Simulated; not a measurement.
# Pd2Br4, PBE: a self-consistent calculation at fixed positions

Program: an electronic-structure code (development build), plane waves with its own PAW datasets. The cell is a known structure type with other elements put in, then strained and with its atoms displaced. It was generated, and needn't be a real material.

## Input

Lengths are in Å, energies in eV and positions fractional. Keys for the starting density, mixing and convergence are left out.

```yaml
crystal:
  lattice:
    - [3.922054, -0.047408, 0.055533]
    - [-0.04156, 3.419319, -0.034893]
    - [0.160333, -0.114916, 11.299641]
  atoms:
    - { symbol: Pd, position: [0.006314, 0.470816, 0.005833] }
    - { symbol: Pd, position: [0.477589, 0.007357, 0.499773] }
    - { symbol: Br, position: [0.182318, 0.971457, 0.125612] }
    - { symbol: Br, position: [0.313077, 0.501631, 0.647269] }
    - { symbol: Br, position: [0.67512, 0.47547, 0.366992] }
    - { symbol: Br, position: [0.833541, 0.039121, 0.867997] }
kpoints:
  mp_grid: { grid: [5, 5, 2], shift: [0.5, 0.5, 0.0] }
magnetization:
  spin_polarized: false
scf:
  occupations: { method: fermi_dirac }
  lower_state_search: "off"
hamiltonian:
  pseudopotentials: { kind: paw }
  xc: pbe
basis:
  ecutwfc: 420
```

## Result

- Free energy: -25079.3205 eV per cell, -4179.8867 eV per atom (its zero depends on the PAW datasets)
- Energy extrapolated to zero smearing: -25079.3157 eV per cell
- Valence electrons: 64
- k-points at the start of the run: 26
- Spin: not polarised

Electrons near each atom are the smooth valence density's integral over a sphere (radii in Å: Pd 1.40, Br 1.40). The spheres may overlap, only waves up to 11 Å⁻¹ are summed, and the values aren't ionic charges.

| Atom | Electrons |
|---|---|
| Pd 1 | 17.66 |
| Pd 2 | 17.40 |
| Br 3 | 6.33 |
| Br 4 | 6.11 |
| Br 5 | 6.19 |
| Br 6 | 6.24 |

Long-wave Fourier components of the smooth valence density, as its integral over the cell times exp(-iG·r), in electrons:

| h k l | d, Å | Re | Im |
|---|---|---|---|
| 0 0 1 | 11.295 | 0.68 | -0.09 |
| 0 0 2 | 5.647 | 28.8 | -0.94 |
| 1 0 0 | 3.920 | 0.43 | -2.76 |
| 0 0 3 | 3.765 | 0.84 | -2.79 |
| 1 0 1 | 3.736 | 31.4 | 0.89 |
| 1 0 -1 | 3.672 | 30.2 | 1.02 |
| 0 1 0 | 3.418 | 0.09 | -3.68 |
| 0 1 -1 | 3.290 | -16.5 | -1.77 |
| 1 0 2 | 3.263 | -10.9 | -2.84 |
| 0 1 1 | 3.254 | -15.4 | -1.24 |
| 1 0 -2 | 3.179 | 11.2 | -0.95 |
| 0 1 -2 | 2.950 | -0.47 | -3.30 |
| 0 1 2 | 2.899 | 2.37 | -1.75 |
| 0 0 4 | 2.824 | 12.4 | -1.12 |

This state isn't known to be the ground state.
